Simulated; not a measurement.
# Tm3Sm, r2SCAN0: a self-consistent calculation at fixed positions

Program: an electronic-structure code (development build), plane waves with its own PAW datasets. The cell is a known structure type with other elements put in, at an estimated volume. It was generated, and needn't be a real material.

## Input

Lengths are in Å, energies in eV and positions fractional. Keys for the starting density, mixing and convergence are left out.

```yaml
crystal:
  lattice:
    - [4.772003, 0.0, 0.0]
    - [0.0, 4.772003, 0.0]
    - [0.0, 0.0, 4.772003]
  atoms:
    - { symbol: Tm, position: [0.0, 0.5, 0.5] }
    - { symbol: Tm, position: [0.5, 0.0, 0.5] }
    - { symbol: Tm, position: [0.5, 0.5, 0.0] }
    - { symbol: Sm, position: [0.0, 0.0, 0.0] }
kpoints:
  mp_grid: { grid: [2, 2, 2], shift: [0, 0, 0] }
magnetization:
  spin_polarized: false
scf:
  occupations: { method: fermi_dirac }
hamiltonian:
  pseudopotentials: { kind: paw }
  xc: r2scan0
basis:
  ecutwfc: 500
```

## Result

The hybrid ran on the mesh above. Its free energy and density were then corrected to a 4×4×4 mesh, by adding the change that an r2SCAN run showed between the two meshes.

- Free energy: -46995.0103 eV per cell, -11748.7526 eV per atom (its zero depends on the PAW datasets)
- Valence electrons: 85
- Spin: not polarised

Electrons near each atom are the smooth valence density's integral over a sphere (radii in Å: Tm 1.40, Sm 1.40). The spheres may overlap, only waves up to 11 Å⁻¹ are summed, and the values aren't ionic charges.

| Atom | Electrons |
|---|---|
| Tm 1 | 20.89 |
| Tm 2 | 20.89 |
| Tm 3 | 20.89 |
| Sm 4 | 13.92 |

Long-wave Fourier components of the smooth valence density, as its integral over the cell times exp(-iG·r), in electrons:

| h k l | d, Å | Re | Im |
|---|---|---|---|
| 0 0 1 | 4.772 | -7.05 | 0.00 |
| 0 1 0 | 4.772 | -7.05 | 0.00 |
| 1 0 0 | 4.772 | -7.05 | 0.00 |
| 0 1 1 | 3.374 | -7.00 | 0.00 |
| 0 1 -1 | 3.374 | -7.02 | 0.00 |
| 1 0 1 | 3.374 | -7.00 | 0.00 |
| 1 0 -1 | 3.374 | -7.02 | 0.00 |
| 1 1 0 | 3.374 | -7.00 | 0.00 |
| 1 -1 0 | 3.374 | -7.02 | 0.00 |
| 1 1 1 | 2.755 | 52.5 | 0.00 |
| 1 1 -1 | 2.755 | 52.5 | 0.00 |
| 1 -1 1 | 2.755 | 52.5 | 0.00 |
| 1 -1 -1 | 2.755 | 52.5 | 0.00 |
| 0 0 2 | 2.386 | 47.3 | 0.00 |

A later search on this cell and these settings reached a lower state, so the state above isn't the ground state.
